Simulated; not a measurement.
# Sr4Br8, r2SCAN: a self-consistent calculation at fixed positions

Program: an electronic-structure code (development build), plane waves with its own PAW datasets. The cell matches entry 9009205 of the Crystallography Open Database, at 0.968 times its volume per atom.

## Input

Lengths are in Å, energies in eV and positions fractional. Keys for the starting density, mixing and convergence are left out.

```yaml
crystal:
  lattice:
    - [9.10052332, 0.0, 0.0]
    - [0.0, 11.29651917, 0.0]
    - [0.0, 0.0, 4.25350547]
  atoms:
    - { symbol: Sr, position: [0.111, 0.811, 0.25] }
    - { symbol: Sr, position: [0.889, 0.189, 0.75] }
    - { symbol: Sr, position: [0.611, 0.689, 0.75] }
    - { symbol: Sr, position: [0.389, 0.311, 0.25] }
    - { symbol: Br, position: [0.119, 0.103, 0.25] }
    - { symbol: Br, position: [0.881, 0.897, 0.75] }
    - { symbol: Br, position: [0.619, 0.397, 0.75] }
    - { symbol: Br, position: [0.381, 0.603, 0.25] }
    - { symbol: Br, position: [0.842, 0.614, 0.25] }
    - { symbol: Br, position: [0.158, 0.386, 0.75] }
    - { symbol: Br, position: [0.342, 0.886, 0.75] }
    - { symbol: Br, position: [0.658, 0.114, 0.25] }
kpoints:
  mp_grid: { grid: [2, 2, 4], shift: [0.0, 0.0, 0.5] }
magnetization:
  spin_polarized: false
scf:
  occupations: { method: fermi_dirac }
  lower_state_search: "off"
hamiltonian:
  pseudopotentials: { kind: paw }
  xc: r2scan
basis:
  ecutwfc: 500
```

## Result

- Free energy: -36591.1589 eV per cell, -3049.2632 eV per atom (its zero depends on the PAW datasets)
- Energy extrapolated to zero smearing: -36591.1589 eV per cell
- Valence electrons: 96
- k-points at the start of the run: 8
- Spin: not polarised

Electrons near each atom are the smooth valence density's integral over a sphere (radii in Å: Sr 1.40, Br 1.40). The spheres may overlap, only waves up to 11 Å⁻¹ are summed, and the values aren't ionic charges.

| Atom | Electrons |
|---|---|
| Sr 1 | 7.93 |
| Sr 2 | 7.93 |
| Sr 3 | 7.93 |
| Sr 4 | 7.93 |
| Br 5 | 6.13 |
| Br 6 | 6.13 |
| Br 7 | 6.13 |
| Br 8 | 6.13 |
| Br 9 | 6.12 |
| Br 10 | 6.12 |
| Br 11 | 6.12 |
| Br 12 | 6.12 |

Long-wave Fourier components of the smooth valence density, as its integral over the cell times exp(-iG·r), in electrons:

| h k l | d, Å | Re | Im |
|---|---|---|---|
| 1 1 0 | 7.087 | 13.6 | 0.00 |
| 1 -1 0 | 7.087 | 13.6 | 0.00 |
| 0 2 0 | 5.648 | -12.1 | 0.00 |
| 1 2 0 | 4.799 | 15.9 | 0.00 |
| 1 -2 0 | 4.799 | -15.9 | 0.00 |
| 2 0 0 | 4.550 | -1.85 | 0.00 |
| 2 1 0 | 4.221 | 0.42 | 0.00 |
| 2 -1 0 | 4.221 | -0.42 | 0.00 |
| 1 0 1 | 3.853 | -12.3 | 0.00 |
| 1 0 -1 | 3.853 | 12.3 | 0.00 |
| 1 1 1 | 3.647 | 14.7 | 0.00 |
| 1 1 -1 | 3.647 | -14.7 | 0.00 |
| 1 -1 1 | 3.647 | -14.7 | 0.00 |
| 1 -1 -1 | 3.647 | 14.7 | 0.00 |

This state isn't known to be the ground state.
